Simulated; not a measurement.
# Cs2PdBr4, revPBE: a self-consistent calculation at fixed positions

Program: an electronic-structure code (development build), plane waves with its own PAW datasets. The cell is a known structure type with other elements put in, at an estimated volume. It was generated, and needn't be a real material.

## Input

Lengths are in Å, energies in eV and positions fractional. Keys for the starting density, mixing and convergence are left out.

```yaml
crystal:
  lattice:
    - [7.63465245, 0.0, 0.0]
    - [0.0, 7.63465245, 0.0]
    - [0.0, 0.0, 4.81729127]
  atoms:
    - { symbol: Cs, position: [0.0, 0.5, 0.5] }
    - { symbol: Cs, position: [0.5, 0.0, 0.5] }
    - { symbol: Pd, position: [0.0, 0.0, 0.0] }
    - { symbol: Br, position: [0.221, 0.221, 0.0] }
    - { symbol: Br, position: [0.779, 0.221, 0.0] }
    - { symbol: Br, position: [0.779, 0.779, 0.0] }
    - { symbol: Br, position: [0.221, 0.779, 0.0] }
kpoints:
  mp_grid: { grid: [3, 3, 4], shift: [0.5, 0.5, 0.0] }
magnetization:
  spin_polarized: false
scf:
  occupations: { method: fermi_dirac }
  lower_state_search: "off"
hamiltonian:
  pseudopotentials: { kind: paw }
  xc: revpbe
basis:
  ecutwfc: 420
```

## Result

- Free energy: -29492.6187 eV per cell, -4213.2312 eV per atom (its zero depends on the PAW datasets)
- Energy extrapolated to zero smearing: -29492.6186 eV per cell
- Valence electrons: 64
- k-points at the start of the run: 9
- Spin: not polarised

Electrons near each atom are the smooth valence density's integral over a sphere (radii in Å: Cs 1.40, Pd 1.40, Br 1.40). The spheres may overlap, only waves up to 11 Å⁻¹ are summed, and the values aren't ionic charges.

| Atom | Electrons |
|---|---|
| Cs 1 | 6.71 |
| Cs 2 | 6.71 |
| Pd 3 | 17.49 |
| Br 4 | 6.18 |
| Br 5 | 6.18 |
| Br 6 | 6.18 |
| Br 7 | 6.18 |

Long-wave Fourier components of the smooth valence density, as the integral over the cell of the density times exp(-iG·r), in electrons:

| h k l | d, Å | Re | Im |
|---|---|---|---|
| 0 1 0 | 7.635 | 21.2 | 0.00 |
| 1 0 0 | 7.635 | 21.2 | 0.00 |
| 1 1 0 | 5.399 | 3.84 | 0.00 |
| 1 -1 0 | 5.399 | 3.84 | 0.00 |
| 0 0 1 | 4.817 | 23.9 | 0.00 |
| 0 1 1 | 4.074 | 17.1 | 0.00 |
| 0 1 -1 | 4.074 | 17.1 | 0.00 |
| 1 0 1 | 4.074 | 17.1 | 0.00 |
| 1 0 -1 | 4.074 | 17.1 | 0.00 |
| 0 2 0 | 3.817 | 7.05 | 0.00 |
| 2 0 0 | 3.817 | 7.05 | 0.00 |
| 1 1 1 | 3.594 | 21.7 | 0.00 |
| 1 1 -1 | 3.594 | 21.7 | 0.00 |
| 1 -1 1 | 3.594 | 21.7 | 0.00 |

This state isn't known to be the ground state.
